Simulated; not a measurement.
# Cl2Al4O8, a composed functional: a self-consistent calculation at fixed positions

Program: an electronic-structure code (development build), plane waves with its own PAW datasets. The cell is a known structure type with other elements put in, at an estimated volume. It was generated, and needn't be a real material.

## Input

Lengths are in Å, energies in eV and positions fractional. Keys for the starting density, mixing and convergence are left out.

```yaml
crystal:
  lattice:
    - [2.53589, 4.392285, 0.0]
    - [-2.53589, 4.392285, 0.0]
    - [0.0, 0.0, 8.540616]
  atoms:
    - { symbol: Cl, position: [0.0, 0.0, 0.25] }
    - { symbol: Cl, position: [0.0, 0.0, 0.75] }
    - { symbol: Al, position: [0.3333, 0.3334, 0.051] }
    - { symbol: Al, position: [0.6666, 0.6667, 0.551] }
    - { symbol: Al, position: [0.3333, 0.3334, 0.449] }
    - { symbol: Al, position: [0.6667, 0.6667, 0.949] }
    - { symbol: O, position: [0.3333, 0.3334, 0.25] }
    - { symbol: O, position: [0.6666, 0.6667, 0.75] }
    - { symbol: O, position: [0.343, 0.657, 0.0] }
    - { symbol: O, position: [0.343, 0.0, 0.5] }
    - { symbol: O, position: [0.0, 0.343, 0.0] }
    - { symbol: O, position: [0.657, 0.343, 0.5] }
    - { symbol: O, position: [0.657, 0.0, 0.0] }
    - { symbol: O, position: [0.0, 0.657, 0.5] }
kpoints:
  mp_grid: { grid: [4, 4, 2], shift: [0.0, 0.0, 0.0] }
magnetization:
  spin_polarized: false
scf:
  occupations: { method: fermi_dirac, width: 0.0658 }
  lower_state_search: "off"
hamiltonian:
  pseudopotentials: { kind: paw }
  xc: { exchange: r2scan, correlation: pbe }
basis:
  ecutwfc: 500
```

## Result

- Free energy: -8878.5371 eV per cell, -634.1812 eV per atom (its zero depends on the PAW datasets)
- Energy extrapolated to zero smearing: -8878.4138 eV per cell
- Valence electrons: 74
- k-points at the start of the run: 20
- Spin: not polarised

Electrons near each atom are the smooth valence density's integral over a sphere (radii in Å: Cl 1.28, Al 1.40, O 0.95). The spheres may overlap, only waves up to 11 Å⁻¹ are summed, and the values aren't ionic charges.

| Atom | Electrons |
|---|---|
| Cl 1 | 5.80 |
| Cl 2 | 5.80 |
| Al 3 | 4.97 |
| Al 4 | 4.97 |
| Al 5 | 4.97 |
| Al 6 | 4.97 |
| O 7 | 5.78 |
| O 8 | 5.78 |
| O 9 | 5.78 |
| O 10 | 5.78 |
| O 11 | 5.78 |
| O 12 | 5.78 |
| O 13 | 5.78 |
| O 14 | 5.78 |

Long-wave Fourier components of the smooth valence density, as its integral over the cell times exp(-iG·r), in electrons:

| h k l | d, Å | Re | Im |
|---|---|---|---|
| 0 1 0 | 4.392 | 1.05 | 0.00 |
| 1 0 0 | 4.392 | 1.05 | 0.00 |
| 1 1 0 | 4.392 | 1.05 | 0.00 |
| 0 0 2 | 4.270 | 15.2 | 0.00 |
| 0 1 1 | 3.906 | -10.0 | 0.00 |
| 0 1 -1 | 3.906 | 10.0 | 0.00 |
| 1 0 1 | 3.906 | -10.0 | 0.00 |
| 1 0 -1 | 3.906 | 10.0 | 0.00 |
| 1 1 1 | 3.906 | 10.0 | 0.00 |
| 1 1 -1 | 3.906 | -10.0 | 0.00 |
| 0 1 2 | 3.062 | -4.07 | 0.00 |
| 0 1 -2 | 3.062 | -4.07 | 0.00 |
| 1 0 2 | 3.062 | -4.07 | 0.00 |
| 1 0 -2 | 3.062 | -4.07 | 0.00 |

This state isn't known to be the ground state.
